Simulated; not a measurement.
# Cu4BaPAs, PBE: a self-consistent calculation at fixed positions

Program: an electronic-structure code (development build), plane waves with its own PAW datasets. The cell is a crystal's, with a point defect. It was generated, and needn't be a real material.

## Input

Lengths are in Å, energies in eV and positions fractional. Keys for the starting density, mixing and convergence are left out.

```yaml
crystal:
  lattice:
    - [2.096725, 3.665605, 0.017421]
    - [-2.077733, 3.65464, -0.02711]
    - [0.079473, -2.450861, 8.078021]
  atoms:
    - { symbol: Cu, position: [0.093103, 0.170532, 0.400882], spin: 1.0 }
    - { symbol: Cu, position: [0.855116, 0.864923, 0.554979], spin: 1.0 }
    - { symbol: Cu, position: [0.402339, 0.486241, 0.367512], spin: 1.0 }
    - { symbol: Cu, position: [0.582145, 0.564949, 0.686175], spin: 1.0 }
    - { symbol: Ba, position: [0.938509, 0.024811, 0.978537] }
    - { symbol: P, position: [0.214729, 0.304775, 0.73327] }
    - { symbol: As, position: [0.723821, 0.72694, 0.269532] }
kpoints:
  mp_grid: { grid: [5, 5, 3], shift: [0.0, 0.5, 0.0] }
magnetization:
  spin_polarized: true
scf:
  occupations: { method: fermi_dirac }
hamiltonian:
  pseudopotentials: { kind: paw }
  xc: pbe
basis:
  ecutwfc: 420
```

## Result

- Free energy: -38064.0158 eV per cell, -5437.7165 eV per atom (its zero depends on the PAW datasets)
- Energy extrapolated to zero smearing: -38063.9901 eV per cell
- Valence electrons: 106
- k-points at the start of the run: 38
- Spin: collinear, with every site's spin moment under 0.01 μB

Electrons near each atom are the smooth valence density's integral over a sphere (radii in Å: Cu 1.40, Ba 1.40, P 1.39, As 1.40). The spheres may overlap, only waves up to 11 Å⁻¹ are summed, and the values aren't ionic charges.

| Atom | Electrons |
|---|---|
| Cu 1 | 18.73 |
| Cu 2 | 18.65 |
| Cu 3 | 18.77 |
| Cu 4 | 18.72 |
| Ba 5 | 7.42 |
| P 6 | 4.59 |
| As 7 | 14.28 |

Long-wave Fourier components of the smooth valence density, as its integral over the cell times exp(-iG·r), in electrons:

| h k l | d, Å | Re | Im |
|---|---|---|---|
| 0 0 1 | 8.073 | -45.2 | -9.63 |
| 0 0 2 | 4.037 | -4.45 | 13.3 |
| 1 1 -1 | 3.620 | -2.68 | -10.6 |
| 1 0 0 | 3.603 | -0.78 | 12.8 |
| 0 1 0 | 3.568 | -10.1 | 10.9 |
| 1 1 0 | 3.501 | 8.37 | -4.67 |
| 0 1 -1 | 3.485 | 10.2 | -1.98 |
| 1 0 -1 | 3.464 | 8.40 | 3.51 |
| 1 0 1 | 3.140 | -11.8 | -5.63 |
| 1 1 -2 | 3.136 | -0.66 | 13.1 |
| 0 1 1 | 3.079 | -1.70 | -4.06 |
| 0 1 -2 | 2.926 | 3.43 | -4.26 |
| 1 1 1 | 2.916 | -1.89 | 5.39 |
| 1 0 -2 | 2.883 | -0.70 | -7.95 |

This state isn't known to be the ground state.
